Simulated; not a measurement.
# Ho2Cs2Se6Zn2, PBE: a self-consistent calculation at fixed positions

Program: an electronic-structure code (development build), plane waves with its own PAW datasets. The cell is strained, with displaced atoms. It was generated, and needn't be a real material.

## Input

Lengths are in Å, energies in eV and positions fractional. Keys for the starting density, mixing and convergence are left out.

```yaml
crystal:
  lattice:
    - [4.119879, 0.156946, -0.043155]
    - [1.759281, -7.527367, -0.177533]
    - [0.113936, -0.214938, -11.498767]
  atoms:
    - { symbol: Ho, position: [0.981532, 0.011137, 0.994014] }
    - { symbol: Ho, position: [0.992581, 1.4e-05, 0.484205] }
    - { symbol: Cs, position: [0.743524, 0.516657, 0.754244] }
    - { symbol: Cs, position: [0.250287, 0.493513, 0.249827] }
    - { symbol: Se, position: [0.353441, 0.233119, 0.947581] }
    - { symbol: Se, position: [0.607383, 0.755653, 0.445381] }
    - { symbol: Se, position: [0.605706, 0.782815, 0.055545] }
    - { symbol: Se, position: [0.37231, 0.233228, 0.566327] }
    - { symbol: Se, position: [0.062949, 0.883568, 0.743183] }
    - { symbol: Se, position: [0.952809, 0.111103, 0.250183] }
    - { symbol: Zn, position: [0.440436, 0.083957, 0.747015] }
    - { symbol: Zn, position: [0.536705, 0.929577, 0.251892] }
kpoints:
  mp_grid: { grid: [5, 3, 2], shift: [0.5, 0.0, 0.5] }
magnetization:
  spin_polarized: false
scf:
  occupations: { method: fermi_dirac }
  lower_state_search: "off"
hamiltonian:
  pseudopotentials: { kind: paw }
  xc: pbe
basis:
  ecutwfc: 420
```

## Result

- Free energy: -73442.8229 eV per cell, -6120.2352 eV per atom (its zero depends on the PAW datasets)
- Energy extrapolated to zero smearing: -73442.1193 eV per cell
- Valence electrons: 180
- k-points at the start of the run: 15
- Spin: not polarised

Electrons near each atom are the smooth valence density's integral over a sphere (radii in Å: Ho 1.40, Cs 1.40, Se 1.40, Zn 1.40). The spheres may overlap, only waves up to 11 Å⁻¹ are summed, and the values aren't ionic charges.

| Atom | Electrons |
|---|---|
| Ho 1 | 19.03 |
| Ho 2 | 18.92 |
| Cs 3 | 6.71 |
| Cs 4 | 6.71 |
| Se 5 | 15.14 |
| Se 6 | 15.07 |
| Se 7 | 15.10 |
| Se 8 | 15.10 |
| Se 9 | 15.08 |
| Se 10 | 15.16 |
| Zn 11 | 11.34 |
| Zn 12 | 11.30 |

Long-wave Fourier components of the smooth valence density, as its integral over the cell times exp(-iG·r), in electrons:

| h k l | d, Å | Re | Im |
|---|---|---|---|
| 0 0 1 | 11.490 | -0.28 | -0.45 |
| 0 1 0 | 7.584 | 72.9 | -1.46 |
| 0 1 1 | 6.451 | 12.0 | -4.34 |
| 0 1 -1 | 6.215 | -8.98 | -0.46 |
| 0 0 2 | 5.745 | 16.3 | 1.95 |
| 0 1 2 | 4.671 | 9.50 | 1.55 |
| 0 1 -2 | 4.493 | 11.6 | -1.89 |
| 1 0 0 | 4.047 | 0.64 | -3.45 |
| 1 1 0 | 3.891 | -2.83 | -3.27 |
| 1 0 1 | 3.831 | 17.9 | -0.36 |
| 0 0 3 | 3.830 | 5.52 | -1.95 |
| 1 0 -1 | 3.804 | -16.9 | 0.58 |
| 0 2 0 | 3.792 | 5.33 | -2.83 |
| 1 1 1 | 3.721 | -17.3 | -2.15 |

This state isn't known to be the ground state.
